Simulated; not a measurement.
# Si4O8, PBE: a self-consistent calculation at fixed positions

Program: an electronic-structure code (development build), plane waves with its own PAW datasets. The cell matches entry 9006301 of the Crystallography Open Database, at 0.983 times its volume per atom.

## Input

Lengths are in Å, energies in eV and positions fractional. Keys for the starting density, mixing and convergence are left out.

```yaml
crystal:
  lattice:
    - [-2.0459907, 2.19747375, 7.74189277]
    - [2.0459907, -2.19747375, 7.74189277]
    - [2.0459907, 2.19747375, -7.74189277]
  atoms:
    - { symbol: Si, position: [0.56134, 0.81134, 0.75] }
    - { symbol: Si, position: [0.93866, 0.68866, 0.25] }
    - { symbol: Si, position: [0.81175, 0.06175, 0.75] }
    - { symbol: Si, position: [0.68825, 0.43825, 0.25] }
    - { symbol: O, position: [0.69644, 0.36527, 0.80753] }
    - { symbol: O, position: [0.05774, 0.88891, 0.69247] }
    - { symbol: O, position: [0.80356, 0.61109, 0.66883] }
    - { symbol: O, position: [0.44226, 0.13473, 0.83117] }
    - { symbol: O, position: [0.25, 0.5724, 0.3224] }
    - { symbol: O, position: [0.75, 0.9276, 0.1776] }
    - { symbol: O, position: [0.55307, 0.75, 0.30307] }
    - { symbol: O, position: [0.94693, 0.25, 0.19693] }
kpoints:
  mp_grid: { grid: [4, 5, 6], shift: [0.5, 0.0, 0.0] }
magnetization:
  spin_polarized: false
scf:
  occupations: { method: fermi_dirac }
hamiltonian:
  pseudopotentials: { kind: paw }
  xc: pbe
basis:
  ecutwfc: 420
```

## Result

- Free energy: -7094.0982 eV per cell, -591.1749 eV per atom (its zero depends on the PAW datasets)
- Energy extrapolated to zero smearing: -7094.0982 eV per cell
- Valence electrons: 64
- k-points at the start of the run: 60
- Spin: not polarised

Electrons near each atom are the smooth valence density's integral over a sphere (radii in Å: Si 1.40, O 0.95). The spheres may overlap, only waves up to 11 Å⁻¹ are summed, and the values aren't ionic charges.

| Atom | Electrons |
|---|---|
| Si 1 | 7.15 |
| Si 2 | 7.15 |
| Si 3 | 7.23 |
| Si 4 | 7.23 |
| O 5 | 5.98 |
| O 6 | 5.98 |
| O 7 | 5.98 |
| O 8 | 5.98 |
| O 9 | 5.97 |
| O 10 | 5.97 |
| O 11 | 5.94 |
| O 12 | 5.94 |

Long-wave Fourier components of the smooth valence density, as its integral over the cell times exp(-iG·r), in electrons:

| h k l | d, Å | Re | Im |
|---|---|---|---|
| 1 1 -1 | 7.742 | -0.66 | 0.00 |
| 0 1 -1 | 4.228 | 0.00 | -14.3 |
| 1 0 0 | 4.228 | 0.00 | 14.3 |
| 0 1 0 | 3.956 | 0.00 | 5.23 |
| 1 0 -1 | 3.956 | 0.00 | 5.23 |
| 2 2 -2 | 3.871 | 0.11 | 0.00 |
| 1 2 -2 | 3.346 | 0.00 | 3.97 |
| 2 1 -1 | 3.346 | 0.00 | -3.97 |
| 1 2 -1 | 3.207 | 0.00 | -7.73 |
| 2 1 -2 | 3.207 | 0.00 | -7.73 |
| 1 -1 0 | 2.995 | 0.00 | 0.32 |
| 0 0 1 | 2.995 | 0.00 | -0.32 |
| 0 2 -1 | 2.793 | -0.58 | -0.82 |
| 1 1 0 | 2.793 | 0.58 | -0.82 |

This state isn't known to be the ground state.
